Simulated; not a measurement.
# Cu4S6Ge2, PBE: a self-consistent calculation at fixed positions

Program: an electronic-structure code (development build), plane waves with its own PAW datasets. The cell is a known structure type with other elements put in, then strained and with its atoms displaced. It was generated, and needn't be a real material.

## Input

Lengths are in Å, energies in eV and positions fractional. Keys for the starting density, mixing and convergence are left out.

```yaml
crystal:
  lattice:
    - [5.729684, 3.378641, -0.076168]
    - [5.596272, -3.156426, -0.12772]
    - [0.1097, -0.0462, -6.076452]
  atoms:
    - { symbol: Cu, position: [0.997509, 0.317172, 0.008722] }
    - { symbol: Cu, position: [0.002334, 0.693187, 0.524532] }
    - { symbol: Cu, position: [0.691031, 0.008378, 0.020797] }
    - { symbol: Cu, position: [0.296153, 0.005329, 0.53198] }
    - { symbol: S, position: [0.314041, 0.685863, 0.680245] }
    - { symbol: S, position: [0.678096, 0.31531, 0.179474] }
    - { symbol: S, position: [0.94505, 0.347517, 0.607248] }
    - { symbol: S, position: [0.044002, 0.652772, 0.091462] }
    - { symbol: S, position: [0.669121, 0.059692, 0.595653] }
    - { symbol: S, position: [0.325175, 0.944358, 0.096743] }
    - { symbol: Ge, position: [0.40103, 0.59063, 0.05019] }
    - { symbol: Ge, position: [0.598915, 0.400991, 0.5555] }
kpoints:
  mp_grid: { grid: [3, 3, 3], shift: [0.5, 0.0, 0.0] }
magnetization:
  spin_polarized: false
scf:
  occupations: { method: fermi_dirac }
  lower_state_search: "off"
hamiltonian:
  pseudopotentials: { kind: paw }
  xc: pbe
basis:
  ecutwfc: 420
```

## Result

- Free energy: -40502.1604 eV per cell, -3375.1800 eV per atom (its zero depends on the PAW datasets)
- Energy extrapolated to zero smearing: -40502.1598 eV per cell
- Valence electrons: 140
- k-points at the start of the run: 14
- Spin: not polarised

Electrons near each atom are the smooth valence density's integral over a sphere (radii in Å: Cu 1.40, S 1.32, Ge 1.40). The spheres may overlap, only waves up to 11 Å⁻¹ are summed, and the values aren't ionic charges.

| Atom | Electrons |
|---|---|
| Cu 1 | 18.50 |
| Cu 2 | 18.46 |
| Cu 3 | 18.47 |
| Cu 4 | 18.48 |
| S 5 | 5.79 |
| S 6 | 5.81 |
| S 7 | 5.47 |
| S 8 | 5.42 |
| S 9 | 5.61 |
| S 10 | 5.47 |
| Ge 11 | 13.86 |
| Ge 12 | 13.87 |

Long-wave Fourier components of the smooth valence density, as its integral over the cell times exp(-iG·r), in electrons:

| h k l | d, Å | Re | Im |
|---|---|---|---|
| 0 0 1 | 6.073 | 0.84 | 3.71 |
| 1 0 0 | 5.758 | 4.46 | -0.31 |
| 1 1 0 | 5.657 | 6.01 | 1.17 |
| 0 1 0 | 5.559 | 1.18 | -1.68 |
| 1 1 1 | 4.217 | 1.08 | 0.18 |
| 1 0 1 | 4.187 | 1.01 | 15.5 |
| 1 0 -1 | 4.170 | -2.80 | 12.5 |
| 0 1 1 | 4.168 | -1.53 | -13.8 |
| 1 1 -1 | 4.066 | -3.29 | 1.08 |
| 0 1 -1 | 4.037 | -1.26 | -14.3 |
| 2 1 0 | 3.325 | -58.5 | -1.22 |
| 1 -1 0 | 3.265 | -28.5 | -1.85 |
| 1 2 0 | 3.210 | -51.7 | 0.76 |
| 0 0 2 | 3.036 | 71.4 | -41.7 |

This state isn't known to be the ground state.
